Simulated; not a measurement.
# Bi2O4Br2Sr2, HSE06: a self-consistent calculation at fixed positions

Program: an electronic-structure code (development build), plane waves with its own PAW datasets. The cell matches entry 1533333 of the Crystallography Open Database, at 0.981 times its volume per atom.

## Input

Lengths are in Å, energies in eV and positions fractional. Keys for the starting density, mixing and convergence are left out.

```yaml
crystal:
  lattice:
    - [5.729912, 0.0, 0.0]
    - [2.864956, -6.370399, 0.0]
    - [0.0, 0.0, -5.609107]
  atoms:
    - { symbol: Bi, position: [0.0796, 0.8408, 0.75] }
    - { symbol: Bi, position: [0.9204, 0.1592, 0.25] }
    - { symbol: O, position: [0.247, 0.0, 0.0] }
    - { symbol: O, position: [0.753, 0.0, 0.5] }
    - { symbol: O, position: [0.753, 0.0, 0.0] }
    - { symbol: O, position: [0.247, 0.0, 0.5] }
    - { symbol: Br, position: [0.7456, 0.5088, 0.75] }
    - { symbol: Br, position: [0.2544, 0.4912, 0.25] }
    - { symbol: Sr, position: [0.3943, 0.2114, 0.75] }
    - { symbol: Sr, position: [0.6057, 0.7886, 0.25] }
kpoints:
  mp_grid: { grid: [2, 2, 2], shift: [0, 0, 0] }
magnetization:
  spin_polarized: false
scf:
  occupations: { method: fermi_dirac }
hamiltonian:
  pseudopotentials: { kind: paw }
  xc: hse06
basis:
  ecutwfc: 420
```

## Result

The hybrid ran on the mesh above. Its free energy and density were then corrected to a 4×3×3 mesh, by adding the change that a PBE run showed between the two meshes.

- Free energy: -39742.2910 eV per cell, -3974.2291 eV per atom (its zero depends on the PAW datasets)
- Valence electrons: 88
- k-points at the start of the run: 6
- Spin: not polarised

Electrons near each atom are the smooth valence density's integral over a sphere (radii in Å: Bi 1.40, O 0.95, Br 1.40, Sr 1.40). The spheres may overlap, only waves up to 11 Å⁻¹ are summed, and the values aren't ionic charges.

| Atom | Electrons |
|---|---|
| Bi 1 | 12.73 |
| Bi 2 | 12.73 |
| O 3 | 5.71 |
| O 4 | 5.71 |
| O 5 | 5.71 |
| O 6 | 5.71 |
| Br 7 | 6.12 |
| Br 8 | 6.12 |
| Sr 9 | 8.11 |
| Sr 10 | 8.11 |

Long-wave Fourier components of the smooth valence density, as the integral over the cell of the density times exp(-iG·r), in electrons:

| h k l | d, Å | Re | Im |
|---|---|---|---|
| 0 1 0 | 6.370 | 28.8 | 0.00 |
| 1 0 0 | 5.226 | 8.86 | 0.00 |
| 1 1 0 | 5.226 | 8.86 | 0.00 |
| 0 1 1 | 4.210 | -5.49 | 0.00 |
| 0 1 -1 | 4.210 | 5.49 | 0.00 |
| 1 0 1 | 3.824 | 8.37 | 0.00 |
| 1 0 -1 | 3.824 | -8.37 | 0.00 |
| 1 1 1 | 3.824 | -8.37 | 0.00 |
| 1 1 -1 | 3.824 | 8.37 | 0.00 |
| 1 2 0 | 3.412 | 6.33 | 0.00 |
| 1 -1 0 | 3.412 | 6.33 | 0.00 |
| 0 2 0 | 3.185 | 9.37 | 0.00 |
| 1 2 1 | 2.915 | -28.9 | 0.00 |
| 1 2 -1 | 2.915 | 28.9 | 0.00 |

This state isn't known to be the ground state.
